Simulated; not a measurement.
# Bi2O9SrTa2, r2SCAN: a self-consistent calculation at fixed positions

Program: an electronic-structure code (development build), plane waves with its own PAW datasets. The cell is disordered. It was generated, and needn't be a real material.

## Input

Lengths are in Å, energies in eV and positions fractional. Keys for the starting density, mixing and convergence are left out.

```yaml
crystal:
  lattice:
    - [5.404407, 0.013278, -0.985277]
    - [0.331382, 5.821344, -1.437381]
    - [1.806194, 0.507061, 6.04483]
  atoms:
    - { symbol: Bi, position: [0.912354, 0.985281, 0.801334] }
    - { symbol: Bi, position: [0.201709, 0.255665, 0.544079] }
    - { symbol: O, position: [0.000687, 0.682769, 0.486012] }
    - { symbol: O, position: [0.394357, 0.915255, 0.625371] }
    - { symbol: O, position: [0.078401, 0.926829, 0.36443] }
    - { symbol: Sr, position: [0.65464, 0.820012, 0.234256] }
    - { symbol: O, position: [0.093978, 0.461209, 0.257023] }
    - { symbol: O, position: [0.459699, 0.796237, 0.865017] }
    - { symbol: O, position: [0.208867, 0.662317, 0.707939] }
    - { symbol: O, position: [0.91948, 0.189581, 0.291777] }
    - { symbol: O, position: [0.325334, 0.580442, 0.410731] }
    - { symbol: O, position: [0.868071, 0.418548, 0.965189] }
    - { symbol: Ta, position: [0.670423, 0.459701, 0.614727] }
    - { symbol: Ta, position: [0.393942, 0.216058, 0.973925] }
kpoints:
  mp_grid: { grid: [4, 3, 3], shift: [0.0, 0.0, 0.0] }
magnetization:
  spin_polarized: false
scf:
  occupations: { method: tetrahedron }
  lower_state_search: "off"
hamiltonian:
  pseudopotentials: { kind: paw }
  xc: r2scan
basis:
  ecutwfc: 500
```

## Result

- Free energy: -53350.9611 eV per cell, -3810.7829 eV per atom (its zero depends on the PAW datasets)
- Valence electrons: 120
- k-points at the start of the run: 19
- Spin: not polarised

Electrons near each atom are the smooth valence density's integral over a sphere (radii in Å: Bi 1.40, O 0.95, Sr 1.40, Ta 1.40). The spheres may overlap, only waves up to 11 Å⁻¹ are summed, and the values aren't ionic charges.

| Atom | Electrons |
|---|---|
| Bi 1 | 12.73 |
| Bi 2 | 12.89 |
| O 3 | 5.50 |
| O 4 | 5.49 |
| O 5 | 5.44 |
| Sr 6 | 8.03 |
| O 7 | 5.43 |
| O 8 | 5.45 |
| O 9 | 5.45 |
| O 10 | 5.44 |
| O 11 | 5.51 |
| O 12 | 5.41 |
| Ta 13 | 10.64 |
| Ta 14 | 10.66 |

Long-wave Fourier components of the smooth valence density, as the integral over the cell of the density times exp(-iG·r), in electrons:

| h k l | d, Å | Re | Im |
|---|---|---|---|
| 0 0 1 | 6.222 | -16.5 | 12.4 |
| 0 1 0 | 5.910 | 0.33 | -3.27 |
| 1 0 0 | 5.423 | 9.33 | -10.1 |
| 0 1 -1 | 4.641 | 9.82 | -9.81 |
| 1 0 1 | 4.367 | -7.87 | 5.46 |
| 1 1 0 | 4.249 | -1.98 | -3.70 |
| 0 1 1 | 4.000 | 7.25 | -0.45 |
| 1 0 -1 | 3.857 | -9.46 | 18.7 |
| 1 -1 0 | 3.783 | 5.78 | 5.92 |
| 1 -1 1 | 3.530 | 5.04 | 0.77 |
| 1 1 -1 | 3.523 | -7.63 | -7.58 |
| 1 1 1 | 3.495 | -3.40 | 10.7 |
| 0 0 2 | 3.111 | -0.17 | 6.67 |
| 1 -1 -1 | 3.000 | -12.8 | 0.49 |

This state isn't known to be the ground state.
